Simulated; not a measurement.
# Co2As2O7, PBE +U: a self-consistent calculation at fixed positions

Program: an electronic-structure code (development build), plane waves with its own PAW datasets. The cell is a known structure type with other elements put in, then strained and with its atoms displaced. It was generated, and needn't be a real material.

## Input

Lengths are in Å, energies in eV and positions fractional. Keys for the starting density, mixing and convergence are left out.

```yaml
crystal:
  lattice:
    - [-4.5877, 0.043688, 0.018361]
    - [-0.705842, -4.265711, 3.202352]
    - [-0.788178, 4.274772, 3.195884]
  atoms:
    - { symbol: Co, position: [0.514217, 0.299997, 0.682964], spin: 3.0 }
    - { symbol: Co, position: [0.50316, 0.690148, 0.308028], spin: -3.0 }
    - { symbol: As, position: [0.079109, 0.217325, 0.217853] }
    - { symbol: As, position: [0.913972, 0.790338, 0.793844] }
    - { symbol: O, position: [0.785532, 0.351061, 0.358628] }
    - { symbol: O, position: [0.210802, 0.630384, 0.634358] }
    - { symbol: O, position: [0.279356, 0.085217, 0.361535] }
    - { symbol: O, position: [0.726924, 0.642006, 0.930512] }
    - { symbol: O, position: [0.747792, 0.920635, 0.619845] }
    - { symbol: O, position: [0.262461, 0.380288, 0.091658] }
    - { symbol: O, position: [0.00114, 0.996106, 0.00055] }
kpoints:
  mp_grid: { grid: [4, 4, 4], shift: [0.0, 0.0, 0.5] }
magnetization:
  spin_polarized: true
scf:
  occupations: { method: gaussian, width: 0.0353 }
hamiltonian:
  pseudopotentials: { kind: paw }
  xc: pbe
  hubbard:
    sites: [{ species: Co, l: d, u_eff: 1.61 }]
    projectors: all-electron-ortho-atomic
basis:
  ecutwfc: 420
```

## Result

- Free energy: -23920.4646 eV per cell, -2174.5877 eV per atom (its zero depends on the PAW datasets)
- Energy extrapolated to zero smearing: -23920.4646 eV per cell
- Valence electrons: 106
- k-points at the start of the run: 32
- Spin: collinear
- Total spin moment of the cell: about 0.0 μB

Electrons near each atom are the smooth valence density's integral over a sphere (radii in Å: Co 1.39, As 1.40, O 0.95). The spheres may overlap, only waves up to 11 Å⁻¹ are summed, and the values aren't ionic charges. The spin moments are the program's own, from other spheres that don't overlap.

| Atom | Electrons | Spin moment, μB |
|---|---|---|
| Co 1 | 15.97 | 2.58 |
| Co 2 | 15.99 | -2.57 |
| As 3 | 20.32 | 0.00 |
| As 4 | 20.17 | 0.00 |
| O 5 | 6.26 | 0.01 |
| O 6 | 6.07 | 0.00 |
| O 7 | 6.05 | 0.00 |
| O 8 | 6.12 | -0.01 |
| O 9 | 6.00 | 0.02 |
| O 10 | 6.07 | 0.00 |
| O 11 | 6.42 | 0.00 |

Long-wave Fourier components of the smooth valence density, as the integral over the cell of the density times exp(-iG·r), in electrons:

| h k l | d, Å | Re | Im |
|---|---|---|---|
| 0 1 0 | 5.121 | -3.88 | -0.38 |
| 0 0 1 | 5.113 | -5.14 | -1.86 |
| 1 0 0 | 4.463 | -2.48 | 1.99 |
| 0 1 -1 | 4.270 | 13.1 | 0.98 |
| 1 0 1 | 3.747 | 1.91 | 0.42 |
| 1 1 0 | 3.698 | 2.41 | 1.17 |
| 0 1 1 | 3.196 | -7.58 | 3.48 |
| 1 -1 1 | 3.115 | 44.0 | -0.76 |
| 1 -1 0 | 3.107 | 28.7 | 0.71 |
| 1 0 -1 | 3.076 | 31.0 | -0.66 |
| 1 1 -1 | 3.056 | 41.9 | -1.89 |
| 1 1 1 | 2.940 | -51.9 | 0.19 |
| 0 2 -1 | 2.602 | 21.0 | 0.47 |
| 0 1 -2 | 2.599 | 21.8 | 0.50 |

This state isn't known to be the ground state.
